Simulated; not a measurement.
# Ga2Dy2, PBE: a self-consistent calculation at fixed positions

Program: an electronic-structure code (development build), plane waves with its own PAW datasets. The cell is disordered. It was generated, and needn't be a real material.

## Input

Lengths are in Å, energies in eV and positions fractional. Keys for the starting density, mixing and convergence are left out.

```yaml
crystal:
  lattice:
    - [3.938247, 0.639596, 0.412793]
    - [-0.460359, 4.881009, 0.372661]
    - [0.479859, -1.736711, 5.399465]
  atoms:
    - { symbol: Ga, position: [0.798323, 0.755007, 0.267956] }
    - { symbol: Ga, position: [0.778285, 0.22806, 0.114476] }
    - { symbol: Dy, position: [0.209018, 0.193247, 0.495859] }
    - { symbol: Dy, position: [0.36767, 0.789697, 0.886549] }
kpoints:
  mp_grid: { grid: [5, 4, 4], shift: [0.5, 0.0, 0.0] }
magnetization:
  spin_polarized: false
scf:
  occupations: { method: fermi_dirac }
  lower_state_search: "off"
hamiltonian:
  pseudopotentials: { kind: paw }
  xc: pbe
basis:
  ecutwfc: 420
```

## Result

- Free energy: -28770.4787 eV per cell, -7192.6197 eV per atom (its zero depends on the PAW datasets)
- Energy extrapolated to zero smearing: -28769.7167 eV per cell
- Valence electrons: 66
- k-points at the start of the run: 42
- Spin: not polarised

Electrons near each atom are the smooth valence density's integral over a sphere (radii in Å: Ga 1.40, Dy 1.40). The spheres may overlap, only waves up to 11 Å⁻¹ are summed, and the values aren't ionic charges.

| Atom | Electrons |
|---|---|
| Ga 1 | 12.05 |
| Ga 2 | 12.05 |
| Dy 3 | 17.90 |
| Dy 4 | 17.90 |

Long-wave Fourier components of the smooth valence density, as its integral over the cell times exp(-iG·r), in electrons:

| h k l | d, Å | Re | Im |
|---|---|---|---|
| 0 0 1 | 5.461 | 3.26 | -8.42 |
| 0 1 0 | 4.746 | 11.6 | 0.62 |
| 0 1 -1 | 4.134 | 4.99 | 15.3 |
| 1 0 0 | 3.952 | -1.31 | -5.29 |
| 1 0 1 | 3.466 | 12.2 | 1.58 |
| 1 1 0 | 3.215 | -3.03 | -16.0 |
| 0 1 1 | 3.205 | -6.71 | 14.9 |
| 1 0 -1 | 2.990 | -28.9 | 20.2 |
| 1 -1 1 | 2.887 | -32.2 | -2.42 |
| 1 -1 0 | 2.885 | 1.51 | 4.97 |
| 1 1 -1 | 2.827 | 13.4 | -8.34 |
| 0 0 2 | 2.731 | 6.38 | 5.82 |
| 1 1 1 | 2.718 | 30.7 | 5.64 |
| 0 1 -2 | 2.675 | 25.2 | -20.6 |

This state isn't known to be the ground state.
